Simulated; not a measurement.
# B2N2, a composed functional: a self-consistent calculation at fixed positions

Program: an electronic-structure code (development build), plane waves with its own PAW datasets. The cell is disordered. It was generated, and needn't be a real material.

## Input

Lengths are in Å, energies in eV and positions fractional. Keys for the starting density, mixing and convergence are left out.

```yaml
crystal:
  lattice:
    - [2.582476, -0.137799, -0.66296]
    - [0.04148, 3.414321, 0.108567]
    - [-0.438162, 0.329207, 3.471891]
  atoms:
    - { symbol: B, position: [0.335753, 0.11206, 0.532576] }
    - { symbol: B, position: [0.955187, 0.585688, 0.622953] }
    - { symbol: "N", position: [0.433098, 0.8398, 0.101842] }
    - { symbol: "N", position: [0.700429, 0.354532, 0.061824] }
kpoints:
  mp_grid: { grid: [7, 5, 6], shift: [0.5, 0.5, 0.5] }
magnetization:
  spin_polarized: false
scf:
  occupations: { method: fermi_dirac }
  lower_state_search: "off"
hamiltonian:
  pseudopotentials: { kind: paw }
  xc: { exchange: r2scan, correlation: pbe }
basis:
  ecutwfc: 500
```

## Result

- Free energy: -1072.1704 eV per cell, -268.0426 eV per atom (its zero depends on the PAW datasets)
- Energy extrapolated to zero smearing: -1072.1545 eV per cell
- Valence electrons: 16
- k-points at the start of the run: 105
- Spin: not polarised

Electrons near each atom are the smooth valence density's integral over a sphere (radii in Å: B 1.15, N 1.02). The spheres may overlap, only waves up to 11 Å⁻¹ are summed, and the values aren't ionic charges.

| Atom | Electrons |
|---|---|
| B 1 | 2.56 |
| B 2 | 2.59 |
| N 3 | 4.66 |
| N 4 | 4.67 |

Long-wave Fourier components of the smooth valence density, as its integral over the cell times exp(-iG·r), in electrons:

| h k l | d, Å | Re | Im |
|---|---|---|---|
| 0 1 0 | 3.390 | -0.39 | 0.01 |
| 0 0 1 | 3.243 | 3.63 | -2.14 |
| 0 1 1 | 2.490 | -0.06 | -0.53 |
| 1 0 0 | 2.480 | -2.82 | 0.93 |
| 1 0 -1 | 2.453 | -3.19 | -0.19 |
| 0 1 -1 | 2.220 | -0.79 | 0.50 |
| 1 -1 -1 | 2.076 | -2.68 | -1.31 |
| 1 -1 0 | 2.003 | -2.98 | -1.19 |
| 1 1 0 | 1.999 | 0.90 | -2.63 |
| 1 1 -1 | 1.909 | 3.17 | -1.25 |
| 0 2 0 | 1.695 | -1.01 | 2.77 |
| 1 0 1 | 1.692 | -1.25 | 1.89 |
| 1 0 -2 | 1.667 | -0.94 | -0.69 |
| 0 0 2 | 1.622 | 1.44 | -2.32 |

This state isn't known to be the ground state.
